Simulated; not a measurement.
# HgSe, PBE: a self-consistent calculation at fixed positions

Program: an electronic-structure code (development build), plane waves with its own PAW datasets. The cell is a crystal's, with a point defect. It was generated, and needn't be a real material.

## Input

Lengths are in Å, energies in eV and positions fractional. Keys for the starting density, mixing and convergence are left out.

```yaml
crystal:
  lattice:
    - [0.003759, 3.083973, 3.018203]
    - [3.074664, -0.030006, 3.051969]
    - [3.054159, 3.097234, -0.009502]
  atoms:
    - { symbol: Hg, position: [0.224531, 0.239737, 0.243021] }
    - { symbol: Se, position: [0.979808, 0.018133, 0.960437] }
kpoints:
  mp_grid: { grid: [5, 5, 5], shift: [0.0, 0.5, 0.0] }
magnetization:
  spin_polarized: false
scf:
  occupations: { method: fermi_dirac, width: 0.0864 }
  lower_state_search: "off"
hamiltonian:
  pseudopotentials: { kind: paw }
  xc: pbe
basis:
  ecutwfc: 420
```

## Result

- Free energy: -19282.8864 eV per cell, -9641.4432 eV per atom (its zero depends on the PAW datasets)
- Energy extrapolated to zero smearing: -19282.8855 eV per cell
- Valence electrons: 36
- k-points at the start of the run: 63
- Spin: not polarised

Electrons near each atom are the smooth valence density's integral over a sphere (radii in Å: Hg 1.40, Se 1.40). The spheres may overlap, only waves up to 11 Å⁻¹ are summed, and the values aren't ionic charges.

| Atom | Electrons |
|---|---|
| Hg 1 | 18.60 |
| Se 2 | 15.03 |

Long-wave Fourier components of the smooth valence density, as its integral over the cell times exp(-iG·r), in electrons:

| h k l | d, Å | Re | Im |
|---|---|---|---|
| 0 1 0 | 3.576 | 12.8 | -15.5 |
| 0 0 1 | 3.544 | 12.2 | -11.1 |
| 1 1 1 | 3.530 | 7.81 | 16.6 |
| 1 0 0 | 3.524 | 14.1 | -12.3 |
| 1 0 1 | 3.105 | -2.23 | 1.48 |
| 0 1 1 | 3.062 | -1.71 | 0.11 |
| 1 1 0 | 3.039 | -1.35 | -2.67 |
| 0 1 -1 | 2.188 | 16.8 | -2.79 |
| 1 -1 0 | 2.186 | 17.0 | 2.85 |
| 1 1 2 | 2.175 | 15.7 | 6.81 |
| 1 2 1 | 2.166 | 16.6 | 4.11 |
| 2 1 1 | 2.157 | 15.6 | 6.78 |
| 1 0 -1 | 2.149 | 16.9 | 0.01 |
| 1 -1 1 | 1.878 | 7.37 | -3.50 |

This state isn't known to be the ground state.
